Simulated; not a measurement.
# PbTiO3, HSE06: a self-consistent calculation at fixed positions

Program: an electronic-structure code (development build), plane waves with its own PAW datasets. The cell matches entry 2107523 of the Crystallography Open Database, at 0.976 times its volume per atom.

## Input

Lengths are in Å, energies in eV and positions fractional. Keys for the starting density, mixing and convergence are left out.

```yaml
crystal:
  lattice:
    - [3.87982251, 0.0, 0.0]
    - [0.0, 3.87982251, 0.0]
    - [0.0, 0.0, 4.09068998]
  atoms:
    - { symbol: Pb, position: [0.0, 0.0, 0.0] }
    - { symbol: Ti, position: [0.5, 0.5, 0.5347] }
    - { symbol: O, position: [0.5, 0.5, 0.102] }
    - { symbol: O, position: [0.5, 0.0, 0.605] }
    - { symbol: O, position: [0.0, 0.5, 0.605] }
kpoints:
  mp_grid: { grid: [2, 2, 2], shift: [0, 0, 0] }
magnetization:
  spin_polarized: true
scf:
  occupations: { method: cold, width: 0.0204 }
hamiltonian:
  pseudopotentials: { kind: paw }
  xc: hse06
basis:
  ecutwfc: 420
```

## Result

The hybrid ran on the mesh above. Its free energy and density were then corrected to a 5×5×5 mesh, by adding the change that a PBE run showed between the two meshes.

- Free energy: -16114.9141 eV per cell, -3222.9828 eV per atom (its zero depends on the PAW datasets)
- Valence electrons: 44
- k-points at the start of the run: 6
- Spin: collinear, with every site's spin moment under 0.01 μB

Electrons near each atom are the smooth valence density's integral over a sphere (radii in Å: Pb 1.40, Ti 1.40, O 0.95). The spheres may overlap, only waves up to 11 Å⁻¹ are summed, and the values aren't ionic charges.

| Atom | Electrons |
|---|---|
| Pb 1 | 11.81 |
| Ti 2 | 12.06 |
| O 3 | 5.75 |
| O 4 | 5.77 |
| O 5 | 5.77 |

Long-wave Fourier components of the smooth valence density, as its integral over the cell times exp(-iG·r), in electrons:

| h k l | d, Å | Re | Im |
|---|---|---|---|
| 0 0 1 | 4.091 | -2.99 | 5.08 |
| 0 1 0 | 3.880 | -4.30 | 0.00 |
| 1 0 0 | 3.880 | -4.30 | 0.00 |
| 0 1 1 | 2.815 | 10.1 | 1.13 |
| 0 1 -1 | 2.815 | 10.1 | -1.13 |
| 1 0 1 | 2.815 | 10.1 | 1.13 |
| 1 0 -1 | 2.815 | 10.1 | -1.13 |
| 1 1 0 | 2.743 | 9.10 | 0.00 |
| 1 -1 0 | 2.743 | 9.10 | 0.00 |
| 1 1 1 | 2.279 | 8.48 | -5.42 |
| 1 1 -1 | 2.279 | 8.48 | 5.42 |
| 1 -1 1 | 2.279 | 8.48 | -5.42 |
| 1 -1 -1 | 2.279 | 8.48 | 5.42 |
| 0 0 2 | 2.045 | 11.3 | -11.2 |

This state isn't known to be the ground state. A hybrid can settle in a wrong state on a partly filled d or f shell, so these values are doubtful.
